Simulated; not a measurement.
# Cu4As4Se4, PBE: a self-consistent calculation at fixed positions

Program: an electronic-structure code (development build), plane waves with its own PAW datasets. The cell is a known structure type with other elements put in, then strained and with its atoms displaced. It was generated, and needn't be a real material.

## Input

Lengths are in Å, energies in eV and positions fractional. Keys for the starting density, mixing and convergence are left out.

```yaml
crystal:
  lattice:
    - [11.794065, -0.18576, 0.239688]
    - [-0.061445, 3.941774, 0.038324]
    - [0.115186, 0.055679, 5.421189]
  atoms:
    - { symbol: Cu, position: [0.17753, 0.26416, 0.060541] }
    - { symbol: Cu, position: [0.33361, 0.739063, 0.570825] }
    - { symbol: Cu, position: [0.674238, 0.259677, 0.41071] }
    - { symbol: Cu, position: [0.826531, 0.769366, 0.921543] }
    - { symbol: As, position: [0.014614, 0.269358, 0.360839] }
    - { symbol: As, position: [0.460962, 0.709896, 0.810953] }
    - { symbol: As, position: [0.520086, 0.243914, 0.140595] }
    - { symbol: As, position: [0.983831, 0.71815, 0.6291] }
    - { symbol: Se, position: [0.164311, 0.736268, 0.839564] }
    - { symbol: Se, position: [0.357087, 0.175054, 0.366714] }
    - { symbol: Se, position: [0.645021, 0.799266, 0.708867] }
    - { symbol: Se, position: [0.835778, 0.276747, 0.184166] }
kpoints:
  mp_grid: { grid: [2, 5, 4], shift: [0.0, 0.5, 0.5] }
magnetization:
  spin_polarized: false
scf:
  occupations: { method: fermi_dirac }
  lower_state_search: "off"
hamiltonian:
  pseudopotentials: { kind: paw }
  xc: pbe
basis:
  ecutwfc: 420
```

## Result

- Free energy: -67799.8946 eV per cell, -5649.9912 eV per atom (its zero depends on the PAW datasets)
- Energy extrapolated to zero smearing: -67799.8613 eV per cell
- Valence electrons: 200
- k-points at the start of the run: 20
- Spin: not polarised

Electrons near each atom are the smooth valence density's integral over a sphere (radii in Å: Cu 1.40, As 1.40, Se 1.40). The spheres may overlap, only waves up to 11 Å⁻¹ are summed, and the values aren't ionic charges.

| Atom | Electrons |
|---|---|
| Cu 1 | 18.63 |
| Cu 2 | 19.43 |
| Cu 3 | 18.68 |
| Cu 4 | 18.56 |
| As 5 | 14.18 |
| As 6 | 14.41 |
| As 7 | 14.10 |
| As 8 | 14.15 |
| Se 9 | 15.22 |
| Se 10 | 15.51 |
| Se 11 | 15.21 |
| Se 12 | 15.24 |

Long-wave Fourier components of the smooth valence density, as its integral over the cell times exp(-iG·r), in electrons:

| h k l | d, Å | Re | Im |
|---|---|---|---|
| 1 0 0 | 11.782 | -3.93 | -1.18 |
| 2 0 0 | 5.891 | -9.51 | 4.70 |
| 0 0 1 | 5.417 | -2.92 | 3.61 |
| 1 0 1 | 5.002 | 19.5 | -0.93 |
| 1 0 -1 | 4.845 | 7.28 | 5.11 |
| 2 0 1 | 4.074 | -3.44 | -7.75 |
| 0 1 0 | 3.940 | -1.36 | 0.34 |
| 3 0 0 | 3.927 | 0.87 | -4.78 |
| 2 0 -1 | 3.906 | -14.7 | -8.82 |
| 1 -1 0 | 3.773 | -12.1 | 1.64 |
| 1 1 0 | 3.701 | -2.85 | 1.22 |
| 2 -1 0 | 3.324 | 15.5 | 1.72 |
| 3 0 1 | 3.245 | -97.0 | 4.69 |
| 2 1 0 | 3.228 | -25.5 | 1.82 |

This state isn't known to be the ground state.
